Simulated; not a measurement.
# LuZn2Sn, r2SCAN with spin-orbit coupling: a self-consistent calculation at fixed positions

Program: an electronic-structure code (development build), plane waves with its own PAW datasets. The cell is a known structure type with other elements put in, then strained and with its atoms displaced. It was generated, and needn't be a real material.

## Input

Lengths are in Å, energies in eV and positions fractional. Keys for the starting density, mixing and convergence are left out.

```yaml
crystal:
  lattice:
    - [-0.006793, 3.306675, 3.301778]
    - [3.290516, -0.002132, 3.297118]
    - [3.28656, 3.298058, 0.001824]
  atoms:
    - { symbol: Lu, position: [0.516132, 0.48262, 0.500298] }
    - { symbol: Zn, position: [0.239535, 0.292331, 0.255409] }
    - { symbol: Zn, position: [0.690326, 0.715208, 0.807723] }
    - { symbol: Sn, position: [0.019461, 0.92979, 0.039498] }
kpoints:
  mp_grid: { grid: [5, 5, 5], shift: [0.0, 0.5, 0.5] }
magnetization:
  noncollinear: true
  spin_orbit: true
scf:
  occupations: { method: cold, width: 0.2827 }
hamiltonian:
  pseudopotentials: { kind: paw_fr }
  xc: r2scan
basis:
  ecutwfc: 500
```

## Result

- Free energy: -27393.7071 eV per cell, -6848.4268 eV per atom (its zero depends on the PAW datasets)
- Energy extrapolated to zero smearing: -27393.7002 eV per cell
- Valence electrons: 63
- k-points at the start of the run: 63
- Spin: spinor wavefunctions, with every site's spin moment under 0.01 μB

Electrons near each atom are the smooth valence density's integral over a sphere (radii in Å: Lu 1.40, Zn 1.40, Sn 1.40). The spheres may overlap, only waves up to 11 Å⁻¹ are summed, and the values aren't ionic charges.

| Atom | Electrons |
|---|---|
| Lu 1 | 23.05 |
| Zn 2 | 11.59 |
| Zn 3 | 11.56 |
| Sn 4 | 12.45 |

Long-wave Fourier components of the smooth valence density, as its integral over the cell times exp(-iG·r), in electrons:

| h k l | d, Å | Re | Im |
|---|---|---|---|
| 1 0 0 | 3.816 | -12.4 | 0.16 |
| 0 1 0 | 3.809 | -15.0 | 2.16 |
| 1 1 1 | 3.805 | -5.24 | 0.57 |
| 0 0 1 | 3.803 | -6.85 | -3.01 |
| 1 0 1 | 3.303 | 8.42 | -5.45 |
| 1 1 0 | 3.299 | 10.4 | -0.34 |
| 0 1 1 | 3.292 | 9.32 | 7.56 |
| 2 1 1 | 2.336 | 33.6 | 1.20 |
| 1 -1 0 | 2.336 | 33.4 | -2.93 |
| 0 1 -1 | 2.332 | 32.1 | 7.88 |
| 1 0 -1 | 2.331 | 33.0 | 4.91 |
| 1 2 1 | 2.329 | 32.5 | 4.40 |
| 1 1 2 | 2.328 | 34.5 | -3.90 |
| 2 0 1 | 1.994 | -5.97 | 0.53 |

This state isn't known to be the ground state.
